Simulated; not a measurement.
# I8Au2Li2, a composed functional: a self-consistent calculation at fixed positions

Program: an electronic-structure code (development build), plane waves with its own PAW datasets. The cell is a slab in vacuum. It was generated, and needn't be a real material.

## Input

Lengths are in Å, energies in eV and positions fractional. Keys for the starting density, mixing and convergence are left out.

```yaml
crystal:
  lattice:
    - [12.78943, 0.0, 0.0]
    - [-0.104785, 4.399198, 0.0]
    - [0.0, 0.0, 23.20233824]
  atoms:
    - { symbol: I, position: [0.090777, 0.932315, 0.52138385] }
    - { symbol: I, position: [0.380561, 0.434986, 0.48360035] }
    - { symbol: I, position: [0.844078, 0.901478, 0.63365761] }
    - { symbol: I, position: [0.643127, 0.456667, 0.36634239] }
    - { symbol: Au, position: [0.980782, 0.918347, 0.42281505] }
    - { symbol: Au, position: [0.481756, 0.409332, 0.57252409] }
    - { symbol: I, position: [0.123879, 0.355689, 0.36889868] }
    - { symbol: I, position: [0.329116, 0.765552, 0.63090715] }
    - { symbol: I, position: [0.86083, 0.714479, 0.495358] }
    - { symbol: I, position: [0.624062, 0.167989, 0.52804497] }
    - { symbol: Li, position: [0.978954, 0.466756, 0.58114937] }
    - { symbol: Li, position: [0.495188, 0.944686, 0.42492042] }
kpoints:
  mp_grid: { grid: [2, 4, 1], shift: [0.0, 0.5, 0.0] }
magnetization:
  spin_polarized: false
scf:
  occupations: { method: fermi_dirac }
  lower_state_search: "off"
hamiltonian:
  pseudopotentials: { kind: paw }
  xc: { exchange: { rpbe: 0.59, b88: 0.41 }, correlation: pbe }
efield:
  axis: 3
  dipole_correction: true
  amplitude: 0.097
basis:
  ecutwfc: 420
```

## Result

- Free energy: -86979.0972 eV per cell, -7248.2581 eV per atom (its zero depends on the PAW datasets)
- Energy extrapolated to zero smearing: -86978.9086 eV per cell
- Valence electrons: 180
- k-points at the start of the run: 4
- Spin: not polarised

Electrons near each atom are the smooth valence density's integral over a sphere (radii in Å: I 1.40, Au 1.40, Li 1.40). The spheres may overlap, only waves up to 11 Å⁻¹ are summed, and the values aren't ionic charges.

| Atom | Electrons |
|---|---|
| I 1 | 15.06 |
| I 2 | 15.17 |
| I 3 | 15.05 |
| I 4 | 15.02 |
| Au 5 | 17.82 |
| Au 6 | 18.00 |
| I 7 | 15.01 |
| I 8 | 15.01 |
| I 9 | 15.14 |
| I 10 | 15.20 |
| Li 11 | 2.47 |
| Li 12 | 2.33 |

Long-wave Fourier components of the smooth valence density, as its integral over the cell times exp(-iG·r), in electrons:

| h k l | d, Å | Re | Im |
|---|---|---|---|
| 0 0 1 | 23.202 | -151 | 2.51 |
| 1 0 0 | 12.786 | 3.42 | 5.09 |
| 0 0 2 | 11.601 | 81.7 | -5.11 |
| 1 0 1 | 11.198 | -0.66 | -17.4 |
| 1 0 -1 | 11.198 | -4.02 | 8.62 |
| 1 0 2 | 8.592 | -2.16 | 25.7 |
| 1 0 -2 | 8.592 | 1.89 | -20.0 |
| 0 0 3 | 7.734 | -14.2 | 7.66 |
| 1 0 3 | 6.618 | 2.80 | -28.9 |
| 1 0 -3 | 6.618 | 1.64 | 25.1 |
| 2 0 0 | 6.393 | 25.3 | 6.48 |
| 2 0 1 | 6.163 | -61.3 | -14.1 |
| 2 0 -1 | 6.163 | 8.35 | 0.53 |
| 0 0 4 | 5.801 | -17.8 | -9.83 |

This state isn't known to be the ground state.
